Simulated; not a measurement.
# Zn2O2CaAsP, PBE: a self-consistent calculation at fixed positions

Program: an electronic-structure code (development build), plane waves with its own PAW datasets. The cell is a crystal's, with a point defect. It was generated, and needn't be a real material.

## Input

Lengths are in Å, energies in eV and positions fractional. Keys for the starting density, mixing and convergence are left out.

```yaml
crystal:
  lattice:
    - [2.696065, 4.66678, -0.006212]
    - [-2.598632, 4.610527, -0.067476]
    - [0.090713, -0.062994, 7.771693]
  atoms:
    - { symbol: Zn, position: [0.664927, 0.674053, 0.700441] }
    - { symbol: Zn, position: [0.333891, 0.334508, 0.299425] }
    - { symbol: O, position: [0.666082, 0.667585, 0.447431] }
    - { symbol: O, position: [0.332945, 0.333149, 0.551547] }
    - { symbol: Ca, position: [0.004365, 0.997944, 0.999716] }
    - { symbol: As, position: [0.669249, 0.660831, 0.24907] }
    - { symbol: P, position: [0.340035, 0.331709, 0.744599] }
kpoints:
  mp_grid: { grid: [4, 4, 3], shift: [0.5, 0.0, 0.0] }
magnetization:
  spin_polarized: false
scf:
  occupations: { method: methfessel_paxton, width: 0.0293 }
  lower_state_search: "off"
hamiltonian:
  pseudopotentials: { kind: paw }
  xc: pbe
basis:
  ecutwfc: 420
```

## Result

- Free energy: -15198.4196 eV per cell, -2171.2028 eV per atom (its zero depends on the PAW datasets)
- Energy extrapolated to zero smearing: -15198.4197 eV per cell
- Valence electrons: 66
- k-points at the start of the run: 24
- Spin: not polarised

Electrons near each atom are the smooth valence density's integral over a sphere (radii in Å: Zn 1.40, O 0.95, Ca 1.40, As 1.40, P 1.39). The spheres may overlap, only waves up to 11 Å⁻¹ are summed, and the values aren't ionic charges.

| Atom | Electrons |
|---|---|
| Zn 1 | 11.02 |
| Zn 2 | 11.05 |
| O 3 | 5.95 |
| O 4 | 5.89 |
| Ca 5 | 8.22 |
| As 6 | 15.12 |
| P 7 | 5.59 |

Long-wave Fourier components of the smooth valence density, as its integral over the cell times exp(-iG·r), in electrons:

| h k l | d, Å | Re | Im |
|---|---|---|---|
| 0 0 1 | 7.769 | -9.04 | -9.68 |
| 1 0 0 | 4.640 | -16.0 | 7.86 |
| 1 1 0 | 4.637 | -15.9 | -7.89 |
| 0 1 0 | 4.555 | -15.9 | 8.04 |
| 1 1 -1 | 4.011 | 14.3 | -4.29 |
| 1 0 1 | 4.005 | 14.0 | 4.14 |
| 0 1 -1 | 3.979 | 15.1 | -5.17 |
| 1 0 -1 | 3.962 | 14.9 | -4.20 |
| 1 1 1 | 3.954 | 14.7 | 3.70 |
| 0 0 2 | 3.885 | -15.0 | -0.27 |
| 0 1 1 | 3.882 | 13.1 | 5.39 |
| 1 1 -2 | 3.002 | 18.3 | 6.70 |
| 0 1 -2 | 2.998 | 10.9 | -6.97 |
| 1 0 2 | 2.997 | 18.4 | -7.30 |

This state isn't known to be the ground state.
